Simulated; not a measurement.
# Ru4Te8, r2SCAN: a self-consistent calculation at fixed positions

Program: an electronic-structure code (development build), plane waves with its own PAW datasets. The cell is a known structure type with other elements put in, then strained and with its atoms displaced. It was generated, and needn't be a real material.

## Input

Lengths are in Å, energies in eV and positions fractional. Keys for the starting density, mixing and convergence are left out.

```yaml
crystal:
  lattice:
    - [6.326014, -0.073675, -0.040404]
    - [-0.073675, 6.356402, -0.024301]
    - [-0.040404, -0.024301, 6.373543]
  atoms:
    - { symbol: Ru, position: [0.0125, 0.005266, 0.997624] }
    - { symbol: Ru, position: [0.498124, 0.997183, 0.492917] }
    - { symbol: Ru, position: [0.513454, 0.504726, 0.007266] }
    - { symbol: Ru, position: [0.00458, 0.507289, 0.506359] }
    - { symbol: Te, position: [0.378464, 0.399044, 0.37154] }
    - { symbol: Te, position: [0.117767, 0.60156, 0.878661] }
    - { symbol: Te, position: [0.878127, 0.129552, 0.615484] }
    - { symbol: Te, position: [0.618469, 0.894651, 0.124335] }
    - { symbol: Te, position: [0.603032, 0.615975, 0.610337] }
    - { symbol: Te, position: [0.885006, 0.37228, 0.113808] }
    - { symbol: Te, position: [0.117133, 0.874912, 0.390928] }
    - { symbol: Te, position: [0.377136, 0.114649, 0.891446] }
kpoints:
  mp_grid: { grid: [3, 3, 3], shift: [0.5, 0.5, 0.5] }
magnetization:
  spin_polarized: false
scf:
  occupations: { method: fermi_dirac, width: 0.0158 }
  lower_state_search: "off"
hamiltonian:
  pseudopotentials: { kind: paw }
  xc: r2scan
basis:
  ecutwfc: 500
```

## Result

- Free energy: -79523.8507 eV per cell, -6626.9876 eV per atom (its zero depends on the PAW datasets)
- Energy extrapolated to zero smearing: -79523.8507 eV per cell
- Valence electrons: 192
- k-points at the start of the run: 14
- Spin: not polarised

Electrons near each atom are the smooth valence density's integral over a sphere (radii in Å: Ru 1.40, Te 1.40). The spheres may overlap, only waves up to 11 Å⁻¹ are summed, and the values aren't ionic charges.

| Atom | Electrons |
|---|---|
| Ru 1 | 15.35 |
| Ru 2 | 15.35 |
| Ru 3 | 15.36 |
| Ru 4 | 15.44 |
| Te 5 | 14.39 |
| Te 6 | 14.34 |
| Te 7 | 14.29 |
| Te 8 | 14.35 |
| Te 9 | 14.36 |
| Te 10 | 14.35 |
| Te 11 | 14.32 |
| Te 12 | 14.35 |

Long-wave Fourier components of the smooth valence density, as its integral over the cell times exp(-iG·r), in electrons:

| h k l | d, Å | Re | Im |
|---|---|---|---|
| 0 0 1 | 6.373 | -0.24 | -1.76 |
| 0 1 0 | 6.355 | -1.56 | -0.71 |
| 1 0 0 | 6.324 | -0.29 | -1.87 |
| 1 -1 0 | 4.536 | -2.53 | 3.25 |
| 1 0 -1 | 4.518 | -0.36 | -2.97 |
| 0 1 -1 | 4.518 | 0.78 | -3.31 |
| 0 1 1 | 4.482 | 1.85 | -5.56 |
| 1 0 1 | 4.460 | 0.91 | 3.32 |
| 1 1 0 | 4.431 | 1.45 | -2.07 |
| 1 -1 -1 | 3.702 | 10.8 | -0.54 |
| 1 -1 1 | 3.689 | 11.9 | -2.97 |
| 1 1 -1 | 3.663 | 6.15 | -2.30 |
| 1 1 1 | 3.614 | 9.28 | -2.87 |
| 0 0 2 | 3.187 | 49.4 | -0.65 |

This state isn't known to be the ground state.
